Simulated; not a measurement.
# K4Ge3As4, r2SCAN: a self-consistent calculation at fixed positions

Program: an electronic-structure code (development build), plane waves with its own PAW datasets. The cell is a crystal's, with a point defect. It was generated, and needn't be a real material.

## Input

Lengths are in Å, energies in eV and positions fractional. Keys for the starting density, mixing and convergence are left out.

```yaml
crystal:
  lattice:
    - [0.004569, 0.023756, 6.745499]
    - [6.777481, -3.550148, 3.364638]
    - [6.793165, 3.588454, -3.355363]
  atoms:
    - { symbol: K, position: [0.319941, 0.025623, 0.698023] }
    - { symbol: K, position: [0.652679, 0.986105, 0.300471] }
    - { symbol: K, position: [0.151149, 0.697235, 0.016068] }
    - { symbol: K, position: [0.86814, 0.297638, 0.972713] }
    - { symbol: Ge, position: [0.262094, 0.501011, 0.498178] }
    - { symbol: Ge, position: [0.739106, 0.504706, 0.483856] }
    - { symbol: As, position: [0.34981, 0.793476, 0.419714] }
    - { symbol: As, position: [0.682767, 0.233424, 0.586304] }
    - { symbol: As, position: [0.192081, 0.4195, 0.78177] }
    - { symbol: As, position: [0.832946, 0.552057, 0.220038] }
    - { symbol: Ge, position: [0.248472, 0.347186, 0.335496] }
kpoints:
  mp_grid: { grid: [4, 3, 3], shift: [0.0, 0.5, 0.0] }
magnetization:
  spin_polarized: false
scf:
  occupations: { method: fermi_dirac }
  lower_state_search: "off"
hamiltonian:
  pseudopotentials: { kind: paw }
  xc: r2scan
basis:
  ecutwfc: 500
```

## Result

- Free energy: -38537.8813 eV per cell, -3503.4438 eV per atom (its zero depends on the PAW datasets)
- Energy extrapolated to zero smearing: -38537.8341 eV per cell
- Valence electrons: 138
- k-points at the start of the run: 19
- Spin: not polarised

Electrons near each atom are the smooth valence density's integral over a sphere (radii in Å: K 1.40, Ge 1.40, As 1.40). The spheres may overlap, only waves up to 11 Å⁻¹ are summed, and the values aren't ionic charges.

| Atom | Electrons |
|---|---|
| K 1 | 7.85 |
| K 2 | 7.83 |
| K 3 | 7.85 |
| K 4 | 7.83 |
| Ge 5 | 13.26 |
| Ge 6 | 13.05 |
| As 7 | 14.02 |
| As 8 | 14.28 |
| As 9 | 13.99 |
| As 10 | 14.32 |
| Ge 11 | 13.66 |

Long-wave Fourier components of the smooth valence density, as its integral over the cell times exp(-iG·r), in electrons:

| h k l | d, Å | Re | Im |
|---|---|---|---|
| 0 1 1 | 6.785 | 29.5 | 12.0 |
| 0 0 1 | 6.349 | -39.8 | -11.4 |
| 0 1 0 | 6.319 | -41.9 | -13.2 |
| 1 1 0 | 6.043 | -10.3 | 2.28 |
| 1 0 -1 | 6.037 | 14.2 | 4.30 |
| 1 0 0 | 4.928 | -1.68 | -12.8 |
| 1 1 -1 | 4.893 | 1.35 | -11.0 |
| 1 1 1 | 3.997 | -13.8 | 9.88 |
| 1 -1 -1 | 3.978 | 7.18 | 0.98 |
| 1 0 -2 | 3.974 | -29.0 | 7.59 |
| 1 2 0 | 3.963 | 29.0 | 1.57 |
| 0 1 2 | 3.834 | -15.7 | 0.92 |
| 0 2 1 | 3.815 | -13.2 | -9.73 |
| 1 2 1 | 3.759 | 2.48 | -7.15 |

This state isn't known to be the ground state.
